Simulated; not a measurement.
# Zn2V4O8, PBE: a self-consistent calculation at fixed positions

Program: an electronic-structure code (development build), plane waves with its own PAW datasets. The cell is strained, with displaced atoms. It was generated, and needn't be a real material.

## Input

Lengths are in Å, energies in eV and positions fractional. Keys for the starting density, mixing and convergence are left out.

```yaml
crystal:
  lattice:
    - [-0.101172, 4.258444, 4.192768]
    - [4.256057, -0.13674, 4.228336]
    - [4.206811, 4.244766, -0.087495]
  atoms:
    - { symbol: Zn, position: [0.000579, 0.997081, 0.007027] }
    - { symbol: Zn, position: [0.235476, 0.259999, 0.257642] }
    - { symbol: V, position: [0.630061, 0.603122, 0.629474] }
    - { symbol: V, position: [0.127133, 0.623652, 0.62223] }
    - { symbol: V, position: [0.640565, 0.614156, 0.125624] }
    - { symbol: V, position: [0.633718, 0.107913, 0.625978] }
    - { symbol: O, position: [0.397002, 0.377071, 0.392758] }
    - { symbol: O, position: [0.421625, 0.861848, 0.857633] }
    - { symbol: O, position: [0.362358, 0.377771, 0.865798] }
    - { symbol: O, position: [0.838449, 0.416925, 0.884611] }
    - { symbol: O, position: [0.858468, 0.388597, 0.392007] }
    - { symbol: O, position: [0.876815, 0.879136, 0.847476] }
    - { symbol: O, position: [0.383441, 0.859627, 0.373478] }
    - { symbol: O, position: [0.861357, 0.874386, 0.405581] }
kpoints:
  mp_grid: { grid: [4, 4, 4], shift: [0.0, 0.5, 0.0] }
magnetization:
  spin_polarized: false
scf:
  occupations: { method: fermi_dirac }
  lower_state_search: "off"
hamiltonian:
  pseudopotentials: { kind: paw }
  xc: pbe
basis:
  ecutwfc: 420
```

## Result

- Free energy: -22833.7013 eV per cell, -1630.9787 eV per atom (its zero depends on the PAW datasets)
- Energy extrapolated to zero smearing: -22833.4683 eV per cell
- Valence electrons: 124
- k-points at the start of the run: 32
- Spin: not polarised

Electrons near each atom are the smooth valence density's integral over a sphere (radii in Å: Zn 1.40, V 1.40, O 0.95). The spheres may overlap, only waves up to 11 Å⁻¹ are summed, and the values aren't ionic charges.

| Atom | Electrons |
|---|---|
| Zn 1 | 11.52 |
| Zn 2 | 11.87 |
| V 3 | 12.61 |
| V 4 | 12.47 |
| V 5 | 12.65 |
| V 6 | 12.71 |
| O 7 | 5.71 |
| O 8 | 5.69 |
| O 9 | 5.68 |
| O 10 | 5.73 |
| O 11 | 5.74 |
| O 12 | 5.71 |
| O 13 | 5.65 |
| O 14 | 5.71 |

Long-wave Fourier components of the smooth valence density, as the integral over the cell of the density times exp(-iG·r), in electrons:

| h k l | d, Å | Re | Im |
|---|---|---|---|
| 0 1 0 | 5.032 | -8.24 | 6.45 |
| 1 0 0 | 4.977 | -5.68 | 9.24 |
| 0 0 1 | 4.957 | -7.86 | 7.13 |
| 1 1 1 | 4.823 | -8.12 | -7.52 |
| 1 0 1 | 4.317 | -1.26 | -1.05 |
| 0 1 1 | 4.280 | -2.26 | 0.87 |
| 1 1 0 | 4.253 | -0.47 | -0.08 |
| 1 -1 0 | 3.094 | 17.7 | -0.51 |
| 0 1 -1 | 3.074 | 17.0 | -0.35 |
| 1 0 -1 | 3.036 | 17.1 | 1.65 |
| 1 2 1 | 2.997 | 17.4 | -2.58 |
| 1 1 2 | 2.987 | 17.3 | -1.18 |
| 2 1 1 | 2.986 | 17.2 | 3.08 |
| 1 -1 1 | 2.641 | 17.4 | -18.0 |

This state isn't known to be the ground state.
